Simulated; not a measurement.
# Mg4Ni4Ge4, PBE: a self-consistent calculation at fixed positions

Program: an electronic-structure code (development build), plane waves with its own PAW datasets. The cell is strained, with displaced atoms. It was generated, and needn't be a real material.

## Input

Lengths are in Å, energies in eV and positions fractional. Keys for the starting density, mixing and convergence are left out.

```yaml
crystal:
  lattice:
    - [6.644301, 0.017726, -0.072233]
    - [0.011148, 4.091238, 0.060857]
    - [-0.077459, 0.103769, 7.03522]
  atoms:
    - { symbol: Mg, position: [0.022597, 0.290031, 0.699788] }
    - { symbol: Mg, position: [0.492332, 0.847013, 0.177056] }
    - { symbol: Mg, position: [0.487366, 0.29586, 0.764355] }
    - { symbol: Mg, position: [0.969474, 0.791629, 0.285398] }
    - { symbol: Ni, position: [0.356246, 0.267058, 0.45098] }
    - { symbol: Ni, position: [0.201196, 0.712227, 0.936091] }
    - { symbol: Ni, position: [0.87608, 0.189005, 0.002394] }
    - { symbol: Ni, position: [0.643341, 0.786285, 0.593099] }
    - { symbol: Ge, position: [0.214445, 0.318488, 0.144193] }
    - { symbol: Ge, position: [0.329773, 0.747097, 0.61149] }
    - { symbol: Ge, position: [0.65497, 0.219328, 0.375279] }
    - { symbol: Ge, position: [0.795156, 0.688053, 0.870346] }
kpoints:
  mp_grid: { grid: [3, 5, 3], shift: [0.5, 0.5, 0.5] }
magnetization:
  spin_polarized: false
scf:
  occupations: { method: fermi_dirac }
  lower_state_search: "off"
hamiltonian:
  pseudopotentials: { kind: paw }
  xc: pbe
basis:
  ecutwfc: 420
```

## Result

- Free energy: -48234.2935 eV per cell, -4019.5245 eV per atom (its zero depends on the PAW datasets)
- Energy extrapolated to zero smearing: -48234.2203 eV per cell
- Valence electrons: 168
- k-points at the start of the run: 23
- Spin: not polarised

Electrons near each atom are the smooth valence density's integral over a sphere (radii in Å: Mg 1.40, Ni 1.38, Ge 1.40). The spheres may overlap, only waves up to 11 Å⁻¹ are summed, and the values aren't ionic charges.

| Atom | Electrons |
|---|---|
| Mg 1 | 9.05 |
| Mg 2 | 9.13 |
| Mg 3 | 9.34 |
| Mg 4 | 8.89 |
| Ni 5 | 18.23 |
| Ni 6 | 17.82 |
| Ni 7 | 17.82 |
| Ni 8 | 18.18 |
| Ge 9 | 13.27 |
| Ge 10 | 13.54 |
| Ge 11 | 13.35 |
| Ge 12 | 13.31 |

Long-wave Fourier components of the smooth valence density, as its integral over the cell times exp(-iG·r), in electrons:

| h k l | d, Å | Re | Im |
|---|---|---|---|
| 0 0 1 | 7.032 | 0.14 | 9.81 |
| 1 0 0 | 6.643 | -11.0 | -5.82 |
| 1 0 -1 | 4.883 | 43.3 | 0.53 |
| 1 0 1 | 4.777 | 32.3 | -0.18 |
| 0 1 0 | 4.090 | -0.66 | -0.42 |
| 0 1 1 | 3.582 | -23.9 | -5.66 |
| 0 0 2 | 3.516 | 15.9 | -0.42 |
| 1 1 0 | 3.492 | -6.53 | 10.9 |
| 0 1 -1 | 3.490 | 15.9 | 14.2 |
| 1 -1 0 | 3.474 | -0.37 | 16.7 |
| 2 0 0 | 3.321 | -16.7 | 8.89 |
| 1 -1 -1 | 3.161 | -9.89 | 10.7 |
| 1 1 1 | 3.145 | 33.1 | -2.19 |
| 1 0 -2 | 3.136 | 11.1 | -12.3 |

This state isn't known to be the ground state.
